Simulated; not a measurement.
# Ge6Hf4, a composed functional: a self-consistent calculation at fixed positions

Program: an electronic-structure code (development build), plane waves with its own PAW datasets. The cell is a known structure type with other elements put in, then strained and with its atoms displaced. It was generated, and needn't be a real material.

## Input

Lengths are in Å, energies in eV and positions fractional. Keys for the starting density, mixing and convergence are left out.

```yaml
crystal:
  lattice:
    - [-4.700521, -0.026651, 2.724881]
    - [4.648776, 0.036711, 2.635972]
    - [0.020055, 6.776392, 2.692956]
  atoms:
    - { symbol: Ge, position: [0.627335, 0.625962, 0.99683] }
    - { symbol: Ge, position: [0.326881, 0.851922, 0.495116] }
    - { symbol: Hf, position: [0.783845, 0.14458, 0.132011] }
    - { symbol: Hf, position: [0.278709, 0.926435, 0.877272] }
    - { symbol: Hf, position: [0.934825, 0.082565, 0.588217] }
    - { symbol: Hf, position: [0.621157, 0.472157, 0.416311] }
    - { symbol: Ge, position: [0.178852, 0.564295, 0.231355] }
    - { symbol: Ge, position: [0.801585, 0.433512, 0.769521] }
    - { symbol: Ge, position: [0.322782, 0.461603, 0.718707] }
    - { symbol: Ge, position: [0.152835, 0.01772, 0.274288] }
kpoints:
  mp_grid: { grid: [4, 4, 3], shift: [0.5, 0.0, 0.5] }
magnetization:
  spin_polarized: false
scf:
  occupations: { method: fermi_dirac }
  lower_state_search: "off"
hamiltonian:
  pseudopotentials: { kind: paw }
  xc: { exchange: rpw86, correlation: none }
basis:
  ecutwfc: 420
```

## Result

- Free energy: -88395.2676 eV per cell, -8839.5268 eV per atom (its zero depends on the PAW datasets)
- Energy extrapolated to zero smearing: -88395.1765 eV per cell
- Valence electrons: 188
- k-points at the start of the run: 24
- Spin: not polarised

Electrons near each atom are the smooth valence density's integral over a sphere (radii in Å: Ge 1.40, Hf 1.40). The spheres may overlap, only waves up to 11 Å⁻¹ are summed, and the values aren't ionic charges.

| Atom | Electrons |
|---|---|
| Ge 1 | 13.21 |
| Ge 2 | 13.48 |
| Hf 3 | 24.13 |
| Hf 4 | 24.09 |
| Hf 5 | 24.17 |
| Hf 6 | 24.22 |
| Ge 7 | 13.47 |
| Ge 8 | 13.46 |
| Ge 9 | 13.52 |
| Ge 10 | 13.55 |

Long-wave Fourier components of the smooth valence density, as its integral over the cell times exp(-iG·r), in electrons:

| h k l | d, Å | Re | Im |
|---|---|---|---|
| 0 0 1 | 6.771 | -9.05 | -0.65 |
| 1 -1 0 | 4.674 | -2.31 | -3.49 |
| 1 0 0 | 4.435 | 1.55 | 1.66 |
| 1 0 1 | 4.426 | 7.20 | 0.40 |
| 0 1 1 | 4.379 | 3.18 | 8.34 |
| 0 1 0 | 4.352 | 7.29 | -8.19 |
| 1 -1 -1 | 3.871 | -25.1 | -2.33 |
| 1 -1 1 | 3.822 | -15.5 | 2.90 |
| 0 0 2 | 3.385 | -2.35 | -0.13 |
| 1 0 -1 | 3.257 | -13.9 | 2.52 |
| 1 0 2 | 3.246 | 5.93 | -9.33 |
| 0 1 2 | 3.242 | -13.2 | -3.16 |
| 0 1 -1 | 3.210 | 9.95 | 5.73 |
| 1 -1 -2 | 2.760 | -45.2 | -2.69 |

This state isn't known to be the ground state.
